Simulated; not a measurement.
# Fe2In4S8, PBE: a self-consistent calculation at fixed positions

Program: an electronic-structure code (development build), plane waves with its own PAW datasets. The cell is a slab in vacuum. It was generated, and needn't be a real material.

## Input

Lengths are in Å, energies in eV and positions fractional. Keys for the starting density, mixing and convergence are left out.

```yaml
crystal:
  lattice:
    - [7.76046, 0.0, 0.0]
    - [4.247668, 6.643636, 0.0]
    - [0.0, 0.0, 18.938362]
  atoms:
    - { symbol: Fe, position: [0.124733, 0.192722, 0.152287] }
    - { symbol: Fe, position: [0.492438, 0.499145, 0.233487] }
    - { symbol: In, position: [0.687398, 0.633412, 0.030117] }
    - { symbol: In, position: [0.131477, 0.682494, 0.040293] }
    - { symbol: In, position: [0.856485, 0.845981, 0.198766] }
    - { symbol: In, position: [0.660407, 0.16664, 0.024371] }
    - { symbol: S, position: [0.710427, 0.652961, 0.275522] }
    - { symbol: S, position: [0.529965, 0.013875, 0.124624] }
    - { symbol: S, position: [0.531167, 0.474389, 0.102447] }
    - { symbol: S, position: [0.989781, 0.524602, 0.104539] }
    - { symbol: S, position: [0.179165, 0.641357, 0.282819] }
    - { symbol: S, position: [0.998017, 0.97226, 0.125818] }
    - { symbol: S, position: [0.669568, 0.12233, 0.280761] }
    - { symbol: S, position: [0.217724, 0.142015, 0.287992] }
kpoints:
  mp_grid: { grid: [3, 3, 1], shift: [0.5, 0.0, 0.0] }
magnetization:
  spin_polarized: false
scf:
  occupations: { method: fermi_dirac }
  lower_state_search: "off"
hamiltonian:
  pseudopotentials: { kind: paw }
  xc: pbe
basis:
  ecutwfc: 420
```

## Result

- Free energy: -38561.7418 eV per cell, -2754.4101 eV per atom (its zero depends on the PAW datasets)
- Energy extrapolated to zero smearing: -38561.3869 eV per cell
- Valence electrons: 132
- k-points at the start of the run: 5
- Spin: not polarised

Electrons near each atom are the smooth valence density's integral over a sphere (radii in Å: Fe 1.40, In 1.40, S 1.32). The spheres may overlap, only waves up to 11 Å⁻¹ are summed, and the values aren't ionic charges.

| Atom | Electrons |
|---|---|
| Fe 1 | 15.04 |
| Fe 2 | 15.12 |
| In 3 | 11.39 |
| In 4 | 11.45 |
| In 5 | 11.62 |
| In 6 | 11.35 |
| S 7 | 4.93 |
| S 8 | 5.16 |
| S 9 | 5.26 |
| S 10 | 5.41 |
| S 11 | 5.08 |
| S 12 | 5.42 |
| S 13 | 5.05 |
| S 14 | 4.79 |

Long-wave Fourier components of the smooth valence density, as its integral over the cell times exp(-iG·r), in electrons:

| h k l | d, Å | Re | Im |
|---|---|---|---|
| 0 0 1 | 18.938 | 65.1 | -86.9 |
| 0 0 2 | 9.469 | -13.9 | -51.9 |
| 1 1 0 | 6.861 | 7.17 | 12.9 |
| 0 1 0 | 6.644 | -8.82 | 5.42 |
| 1 0 0 | 6.538 | -0.44 | 11.6 |
| 1 1 1 | 6.450 | 8.04 | 2.68 |
| 1 1 -1 | 6.450 | -3.33 | 11.7 |
| 0 0 3 | 6.313 | 0.19 | -2.31 |
| 0 1 1 | 6.269 | -2.91 | 8.18 |
| 0 1 -1 | 6.269 | -4.93 | -0.36 |
| 1 0 1 | 6.180 | 5.64 | 10.1 |
| 1 0 -1 | 6.180 | 1.95 | 10.7 |
| 1 1 2 | 5.556 | -2.60 | 4.26 |
| 1 1 -2 | 5.556 | -2.55 | 1.21 |

This state isn't known to be the ground state.
